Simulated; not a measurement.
# La2Au4, PBE0: a self-consistent calculation at fixed positions

Program: an electronic-structure code (development build), plane waves with its own PAW datasets. The cell is a known structure type with other elements put in, at an estimated volume, with no exact symmetry. It was generated, and needn't be a real material.

## Input

Lengths are in Å, energies in eV and positions fractional. Keys for the starting density, mixing and convergence are left out.

```yaml
crystal:
  lattice:
    - [-0.01641636, 3.93611813, 3.98098039]
    - [3.96916473, 0.08165202, 3.88291301]
    - [4.06652211, 3.93540812, -0.01570635]
  atoms:
    - { symbol: La, position: [0.007094, 0.010453, 0.015428] }
    - { symbol: La, position: [0.198943, 0.238307, 0.309729] }
    - { symbol: Au, position: [0.601257, 0.665932, 0.593017] }
    - { symbol: Au, position: [0.127397, 0.607402, 0.651719] }
    - { symbol: Au, position: [0.63408, 0.617709, 0.13498] }
    - { symbol: Au, position: [0.601823, 0.127678, 0.639923] }
kpoints:
  mp_grid: { grid: [2, 2, 2], shift: [0, 0, 0] }
magnetization:
  spin_polarized: false
scf:
  occupations: { method: fermi_dirac }
hamiltonian:
  pseudopotentials: { kind: paw }
  xc: pbe0
basis:
  ecutwfc: 420
```

## Result

The hybrid ran on the mesh above. Its free energy and density were then corrected to a 4×4×4 mesh, by adding the change that a PBE run showed between the two meshes.

- Free energy: -65106.6602 eV per cell, -10851.1100 eV per atom (its zero depends on the PAW datasets)
- Valence electrons: 98
- k-points at the start of the run: 8
- Spin: not polarised

Electrons near each atom are the smooth valence density's integral over a sphere (radii in Å: La 1.40, Au 1.40). The spheres may overlap, only waves up to 11 Å⁻¹ are summed, and the values aren't ionic charges.

| Atom | Electrons |
|---|---|
| La 1 | 8.26 |
| La 2 | 8.29 |
| Au 3 | 18.09 |
| Au 4 | 18.06 |
| Au 5 | 18.06 |
| Au 6 | 18.07 |

Long-wave Fourier components of the smooth valence density, as its integral over the cell times exp(-iG·r), in electrons:

| h k l | d, Å | Re | Im |
|---|---|---|---|
| 1 0 0 | 4.607 | -15.2 | 12.0 |
| 0 0 1 | 4.604 | -17.1 | 14.3 |
| 1 1 1 | 4.584 | -17.4 | -14.1 |
| 0 1 0 | 4.458 | -13.0 | 14.8 |
| 0 1 1 | 4.024 | 0.33 | 0.78 |
| 1 1 0 | 3.938 | -4.53 | -3.05 |
| 1 0 1 | 3.894 | 9.87 | 0.05 |
| 1 0 -1 | 2.856 | 6.03 | 2.79 |
| 1 1 2 | 2.828 | 6.82 | -7.29 |
| 2 1 1 | 2.799 | 6.64 | -0.88 |
| 1 2 1 | 2.775 | 6.74 | 1.20 |
| 1 -1 0 | 2.769 | 5.98 | 3.69 |
| 0 1 -1 | 2.740 | 4.77 | -2.33 |
| 0 1 2 | 2.443 | 17.0 | 14.9 |

This state isn't known to be the ground state.
